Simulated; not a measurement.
# Yb4Mn3Si4, a composed functional: a self-consistent calculation at fixed positions

Program: an electronic-structure code (development build), plane waves with its own PAW datasets. The cell is a crystal's, with a point defect. It was generated, and needn't be a real material.

## Input

Lengths are in Å, energies in eV and positions fractional. Keys for the starting density, mixing and convergence are left out.

```yaml
crystal:
  lattice:
    - [6.974145, -0.02046, 0.026297]
    - [-0.011894, 4.010521, -0.012499]
    - [0.030186, -0.024681, 7.911559]
  atoms:
    - { symbol: Yb, position: [0.006319, 0.25673, 0.676788] }
    - { symbol: Yb, position: [0.496675, 0.730629, 0.199975] }
    - { symbol: Yb, position: [0.51899, 0.246926, 0.84096] }
    - { symbol: Yb, position: [0.951472, 0.805934, 0.290388] }
    - { symbol: Mn, position: [0.16285, 0.277434, 0.048037] }
    - { symbol: Mn, position: [0.357296, 0.740653, 0.578503] }
    - { symbol: Mn, position: [0.647251, 0.282105, 0.455761] }
    - { symbol: Si, position: [0.253273, 0.20918, 0.38468] }
    - { symbol: Si, position: [0.208145, 0.762836, 0.896429] }
    - { symbol: Si, position: [0.74157, 0.37798, 0.112245] }
    - { symbol: Si, position: [0.718124, 0.744766, 0.617474] }
kpoints:
  mp_grid: { grid: [3, 5, 3], shift: [0.5, 0.5, 0.0] }
magnetization:
  spin_polarized: false
scf:
  occupations: { method: fermi_dirac }
  lower_state_search: "off"
hamiltonian:
  pseudopotentials: { kind: paw }
  xc: { exchange: slater, correlation: pbe }
basis:
  ecutwfc: 420
```

## Result

- Free energy: -67737.7115 eV per cell, -6157.9738 eV per atom (its zero depends on the PAW datasets)
- Energy extrapolated to zero smearing: -67737.2754 eV per cell
- Valence electrons: 157
- k-points at the start of the run: 23
- Spin: not polarised

Electrons near each atom are the smooth valence density's integral over a sphere (radii in Å: Yb 1.40, Mn 1.40, Si 1.40). The spheres may overlap, only waves up to 11 Å⁻¹ are summed, and the values aren't ionic charges.

| Atom | Electrons |
|---|---|
| Yb 1 | 22.06 |
| Yb 2 | 22.26 |
| Yb 3 | 22.11 |
| Yb 4 | 22.11 |
| Mn 5 | 14.47 |
| Mn 6 | 14.31 |
| Mn 7 | 14.46 |
| Si 8 | 3.23 |
| Si 9 | 3.38 |
| Si 10 | 3.42 |
| Si 11 | 3.43 |

Long-wave Fourier components of the smooth valence density, as its integral over the cell times exp(-iG·r), in electrons:

| h k l | d, Å | Re | Im |
|---|---|---|---|
| 0 0 1 | 7.911 | -8.83 | -5.61 |
| 1 0 0 | 6.974 | -10.7 | -3.66 |
| 1 0 1 | 5.251 | -0.94 | -13.4 |
| 1 0 -1 | 5.212 | -17.9 | -10.0 |
| 0 1 0 | 4.010 | -2.34 | -12.2 |
| 0 0 2 | 3.956 | -22.9 | -10.4 |
| 0 1 -1 | 3.586 | -50.9 | -7.30 |
| 0 1 1 | 3.568 | 47.1 | -12.9 |
| 2 0 0 | 3.487 | 50.7 | -6.08 |
| 1 -1 0 | 3.485 | 3.47 | 8.32 |
| 1 1 0 | 3.468 | 12.2 | -7.21 |
| 1 0 2 | 3.452 | -25.4 | -21.7 |
| 1 0 -2 | 3.430 | 8.34 | 1.56 |
| 1 -1 1 | 3.200 | 12.8 | -18.9 |

This state isn't known to be the ground state.
